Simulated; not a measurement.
# La4O4F4, a composed functional: a self-consistent calculation at fixed positions

Program: an electronic-structure code (development build), plane waves with its own PAW datasets. The cell is a slab in vacuum. It was generated, and needn't be a real material.

## Input

Lengths are in Å, energies in eV and positions fractional. Keys for the starting density, mixing and convergence are left out.

```yaml
crystal:
  lattice:
    - [7.247301, 0.0, 0.0]
    - [-0.001443, -4.141006, 0.0]
    - [0.0, 0.0, 16.624013]
  atoms:
    - { symbol: La, position: [0.923609, 0.466963, 0.101025] }
    - { symbol: La, position: [0.254695, 0.514407, 0.316963] }
    - { symbol: La, position: [0.392024, 0.959179, 0.115928] }
    - { symbol: La, position: [0.710022, 0.004936, 0.319172] }
    - { symbol: O, position: [0.743027, 0.0353, 0.155153] }
    - { symbol: O, position: [0.094667, 0.025907, 0.359219] }
    - { symbol: O, position: [0.567867, 0.4763, 0.04261] }
    - { symbol: O, position: [0.915999, 0.54394, 0.261734] }
    - { symbol: F, position: [0.069287, 0.994745, 0.052558] }
    - { symbol: F, position: [0.388416, 0.035486, 0.257428] }
    - { symbol: F, position: [0.215672, 0.481819, 0.145956] }
    - { symbol: F, position: [0.589352, 0.492694, 0.35291] }
kpoints:
  mp_grid: { grid: [3, 4, 1], shift: [0.0, 0.0, 0.0] }
magnetization:
  spin_polarized: false
scf:
  occupations: { method: cold, width: 0.0209 }
  lower_state_search: "off"
hamiltonian:
  pseudopotentials: { kind: paw }
  xc: { exchange: r2scan, correlation: pbe }
basis:
  ecutwfc: 500
```

## Result

- Free energy: -30587.1936 eV per cell, -2548.9328 eV per atom (its zero depends on the PAW datasets)
- Energy extrapolated to zero smearing: -30587.1936 eV per cell
- Valence electrons: 96
- k-points at the start of the run: 7
- Spin: not polarised

Electrons near each atom are the smooth valence density's integral over a sphere (radii in Å: La 1.40, O 0.95, F 0.96). The spheres may overlap, only waves up to 11 Å⁻¹ are summed, and the values aren't ionic charges.

| Atom | Electrons |
|---|---|
| La 1 | 8.12 |
| La 2 | 8.12 |
| La 3 | 8.07 |
| La 4 | 8.08 |
| O 5 | 5.60 |
| O 6 | 5.57 |
| O 7 | 5.50 |
| O 8 | 5.57 |
| F 9 | 6.77 |
| F 10 | 6.81 |
| F 11 | 6.81 |
| F 12 | 6.81 |

Long-wave Fourier components of the smooth valence density, as the integral over the cell of the density times exp(-iG·r), in electrons:

| h k l | d, Å | Re | Im |
|---|---|---|---|
| 0 0 1 | 16.624 | 19.0 | -69.8 |
| 0 0 2 | 8.312 | -17.6 | -9.54 |
| 1 0 0 | 7.247 | -0.29 | -3.78 |
| 1 0 1 | 6.643 | 0.15 | -0.52 |
| 1 0 -1 | 6.643 | 6.30 | -2.81 |
| 0 0 3 | 5.541 | 17.2 | -15.4 |
| 1 0 2 | 5.463 | 0.36 | -3.42 |
| 1 0 -2 | 5.463 | 5.78 | 5.67 |
| 1 0 3 | 4.402 | -3.72 | -1.75 |
| 1 0 -3 | 4.402 | -1.78 | 5.88 |
| 0 0 4 | 4.156 | -17.0 | -29.1 |
| 0 1 0 | 4.141 | -0.08 | -2.97 |
| 0 1 1 | 4.018 | -2.03 | -1.42 |
| 0 1 -1 | 4.018 | 1.82 | -0.53 |

This state isn't known to be the ground state.
